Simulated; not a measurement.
# TlCl4, PBE: a self-consistent calculation at fixed positions

Program: an electronic-structure code (development build), plane waves with its own PAW datasets. The system is an isolated atom, molecule or cluster in a periodic box.

## Input

Lengths are in Å, energies in eV and positions fractional. Keys for the starting density, mixing and convergence are left out.

```yaml
crystal:
  lattice:
    - [13.117946, 0.0, 0.0]
    - [0.0, 13.117946, 0.0]
    - [0.0, 0.0, 13.117946]
  atoms:
    - { symbol: Tl, position: [0.5, 0.5, 0.5] }
    - { symbol: Cl, position: [0.677141119, 0.5, 0.5] }
    - { symbol: Cl, position: [0.5, 0.677141119, 0.5] }
    - { symbol: Cl, position: [0.322858881, 0.5, 0.5] }
    - { symbol: Cl, position: [0.5, 0.322858881, 0.5] }
kpoints:
  mp_grid: { grid: [1, 1, 1], shift: [0.0, 0.0, 0.0] }
magnetization:
  spin_polarized: false
scf:
  occupations: { method: fermi_dirac }
  lower_state_search: "off"
hamiltonian:
  pseudopotentials: { kind: paw }
  xc: pbe
basis:
  ecutwfc: 420
```

## Result

- Free energy: -15762.6444 eV per cell, -3152.5289 eV per atom (its zero depends on the PAW datasets)
- Energy extrapolated to zero smearing: -15762.5372 eV per cell
- Valence electrons: 41
- k-points at the start of the run: 1
- Spin: not polarised

Electrons near each atom are the smooth valence density's integral over a sphere (radii in Å: Tl 1.40, Cl 1.28). The spheres may overlap, only waves up to 11 Å⁻¹ are summed, and the values aren't ionic charges.

| Atom | Electrons |
|---|---|
| Tl 1 | 11.54 |
| Cl 2 | 6.16 |
| Cl 3 | 6.16 |
| Cl 4 | 6.16 |
| Cl 5 | 6.16 |

Long-wave Fourier components of the smooth valence density, as its integral over the cell times exp(-iG·r), in electrons:

| h k l | d, Å | Re | Im |
|---|---|---|---|
| 0 0 1 | 13.118 | -39.5 | 0.00 |
| 0 1 0 | 13.118 | -31.8 | 0.00 |
| 1 0 0 | 13.118 | -31.8 | 0.00 |
| 0 1 1 | 9.276 | 30.6 | 0.00 |
| 0 1 -1 | 9.276 | 30.6 | 0.00 |
| 1 0 1 | 9.276 | 30.6 | 0.00 |
| 1 0 -1 | 9.276 | 30.6 | 0.00 |
| 1 1 0 | 9.276 | 23.3 | 0.00 |
| 1 -1 0 | 9.276 | 23.3 | 0.00 |
| 1 1 1 | 7.574 | -22.5 | 0.00 |
| 1 1 -1 | 7.574 | -22.5 | 0.00 |
| 1 -1 1 | 7.574 | -22.5 | 0.00 |
| 1 -1 -1 | 7.574 | -22.5 | 0.00 |
| 0 0 2 | 6.559 | 35.2 | 0.00 |

This state isn't known to be the ground state.
